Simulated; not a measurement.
# TmN, PBE +U with spin-orbit coupling: a self-consistent calculation at fixed positions

Program: an electronic-structure code (development build), plane waves with its own PAW datasets. The cell is a known structure type with other elements put in, at an estimated volume. It was generated, and needn't be a real material.

## Input

Lengths are in Å, energies in eV and positions fractional. Keys for the starting density, mixing and convergence are left out.

```yaml
crystal:
  lattice:
    - [0.0, 2.38134321, 2.38134321]
    - [2.38134321, 0.0, 2.38134321]
    - [2.38134321, 2.38134321, 0.0]
  atoms:
    - { symbol: Tm, position: [0.0, 0.0, 0.0] }
    - { symbol: "N", position: [0.5, 0.5, 0.5] }
kpoints:
  mp_grid: { grid: [7, 7, 7], shift: [0.0, 0.0, 0.0] }
magnetization:
  noncollinear: true
  spin_orbit: true
scf:
  occupations: { method: fermi_dirac }
hamiltonian:
  pseudopotentials: { kind: paw_fr }
  xc: pbe
  hubbard:
    projectors: all-electron-ortho-atomic
    sites: [{ species: Tm, l: f, u_eff: 6.59 }]
basis:
  ecutwfc: 420
```

## Result

- Free energy: -13312.1531 eV per cell, -6656.0766 eV per atom (its zero depends on the PAW datasets)
- Energy extrapolated to zero smearing: -13312.1509 eV per cell
- Valence electrons: 28
- k-points at the start of the run: 172 (the crystal's symmetry wasn't imposed)
- Spin: spinor wavefunctions, with every site's spin moment under 0.01 μB

Electrons near each atom are the smooth valence density's integral over a sphere (radii in Å: Tm 1.40, N 1.02). The spheres may overlap, only waves up to 11 Å⁻¹ are summed, and the values aren't ionic charges.

| Atom | Electrons |
|---|---|
| Tm 1 | 20.99 |
| N 2 | 4.88 |

Eigenvalues of the Hubbard occupation matrices (spin and orbital together):

- Tm 1 4f: 0.02 0.02 1.00 1.00 1.00 1.00 1.00 1.00 1.00 1.00 1.00 1.00 1.00 1.00

Long-wave Fourier components of the smooth valence density, as its integral over the cell times exp(-iG·r), in electrons:

| h k l | d, Å | Re | Im |
|---|---|---|---|
| 0 0 1 | 2.750 | 11.5 | 0.00 |
| 0 1 0 | 2.750 | 11.5 | 0.00 |
| 1 0 0 | 2.750 | 11.5 | 0.00 |
| 1 1 1 | 2.750 | 11.5 | 0.00 |
| 0 1 1 | 2.381 | 16.1 | 0.00 |
| 1 0 1 | 2.381 | 16.1 | 0.00 |
| 1 1 0 | 2.381 | 16.1 | 0.00 |
| 0 1 -1 | 1.684 | 10.8 | 0.00 |
| 1 0 -1 | 1.684 | 10.8 | 0.00 |
| 1 1 2 | 1.684 | 10.8 | 0.00 |
| 1 2 1 | 1.684 | 10.8 | 0.00 |
| 1 -1 0 | 1.684 | 10.8 | 0.00 |
| 2 1 1 | 1.684 | 10.8 | 0.00 |
| 0 1 2 | 1.436 | 6.64 | 0.00 |

A later search on this cell and these settings reached a state 454 meV per atom lower, so the state above isn't the ground state. An open f shell has many self-consistent states, and a run often ends in a higher one.
